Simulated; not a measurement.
# Ca4Ga4Pt4, a composed functional: a self-consistent calculation at fixed positions

Program: an electronic-structure code (development build), plane waves with its own PAW datasets. The cell is a slab in vacuum. It was generated, and needn't be a real material.

## Input

Lengths are in Å, energies in eV and positions fractional. Keys for the starting density, mixing and convergence are left out.

```yaml
crystal:
  lattice:
    - [4.442577, 0.0, 0.0]
    - [-0.131514, 10.406586, 0.0]
    - [0.0, 0.0, 20.4858211]
  atoms:
    - { symbol: Ca, position: [0.222804, 0.075547, 0.57975128] }
    - { symbol: Ca, position: [0.757816, 0.575722, 0.57502373] }
    - { symbol: Ca, position: [0.25801, 0.91253, 0.41756506] }
    - { symbol: Ca, position: [0.712867, 0.398445, 0.41492113] }
    - { symbol: Ga, position: [0.312932, 0.35578, 0.50544857] }
    - { symbol: Ga, position: [0.762898, 0.692577, 0.43026109] }
    - { symbol: Ga, position: [0.280129, 0.770558, 0.55845926] }
    - { symbol: Ga, position: [0.707729, 0.120676, 0.48602325] }
    - { symbol: Pt, position: [0.313043, 0.55685, 0.48037915] }
    - { symbol: Pt, position: [0.725697, 0.292489, 0.58507887] }
    - { symbol: Pt, position: [0.184134, 0.183121, 0.41837163] }
    - { symbol: Pt, position: [0.742783, 0.882428, 0.53023509] }
kpoints:
  mp_grid: { grid: [4, 2, 1], shift: [0.0, 0.5, 0.0] }
magnetization:
  spin_polarized: false
scf:
  occupations: { method: fermi_dirac }
  lower_state_search: "off"
hamiltonian:
  pseudopotentials: { kind: paw }
  xc: { exchange: r2scan, correlation: pbe }
efield:
  axis: 3
  dipole_correction: true
basis:
  ecutwfc: 500
```

## Result

- Free energy: -72587.7522 eV per cell, -6048.9793 eV per atom (its zero depends on the PAW datasets)
- Energy extrapolated to zero smearing: -72587.6384 eV per cell
- Valence electrons: 164
- k-points at the start of the run: 4
- Spin: not polarised

Electrons near each atom are the smooth valence density's integral over a sphere (radii in Å: Ca 1.40, Ga 1.40, Pt 1.40). The spheres may overlap, only waves up to 11 Å⁻¹ are summed, and the values aren't ionic charges.

| Atom | Electrons |
|---|---|
| Ca 1 | 8.36 |
| Ca 2 | 8.46 |
| Ca 3 | 8.39 |
| Ca 4 | 8.49 |
| Ga 5 | 12.55 |
| Ga 6 | 11.85 |
| Ga 7 | 12.08 |
| Ga 8 | 12.04 |
| Pt 9 | 17.25 |
| Pt 10 | 16.94 |
| Pt 11 | 16.98 |
| Pt 12 | 17.00 |

Long-wave Fourier components of the smooth valence density, as the integral over the cell of the density times exp(-iG·r), in electrons:

| h k l | d, Å | Re | Im |
|---|---|---|---|
| 0 0 1 | 20.486 | -150 | -0.70 |
| 0 1 0 | 10.407 | -1.90 | -9.79 |
| 0 0 2 | 10.243 | 112 | 0.79 |
| 0 1 1 | 9.278 | 1.18 | 7.35 |
| 0 1 -1 | 9.278 | 3.01 | 7.18 |
| 0 1 2 | 7.300 | -0.29 | -2.02 |
| 0 1 -2 | 7.300 | -4.93 | -0.01 |
| 0 0 3 | 6.829 | -62.8 | 0.02 |
| 0 1 3 | 5.709 | -1.16 | -2.65 |
| 0 1 -3 | 5.709 | 7.65 | -8.88 |
| 0 2 0 | 5.203 | -17.2 | -1.67 |
| 0 0 4 | 5.122 | 16.5 | -1.51 |
| 0 2 1 | 5.043 | 7.79 | -0.64 |
| 0 2 -1 | 5.043 | 20.7 | 3.38 |

This state isn't known to be the ground state.
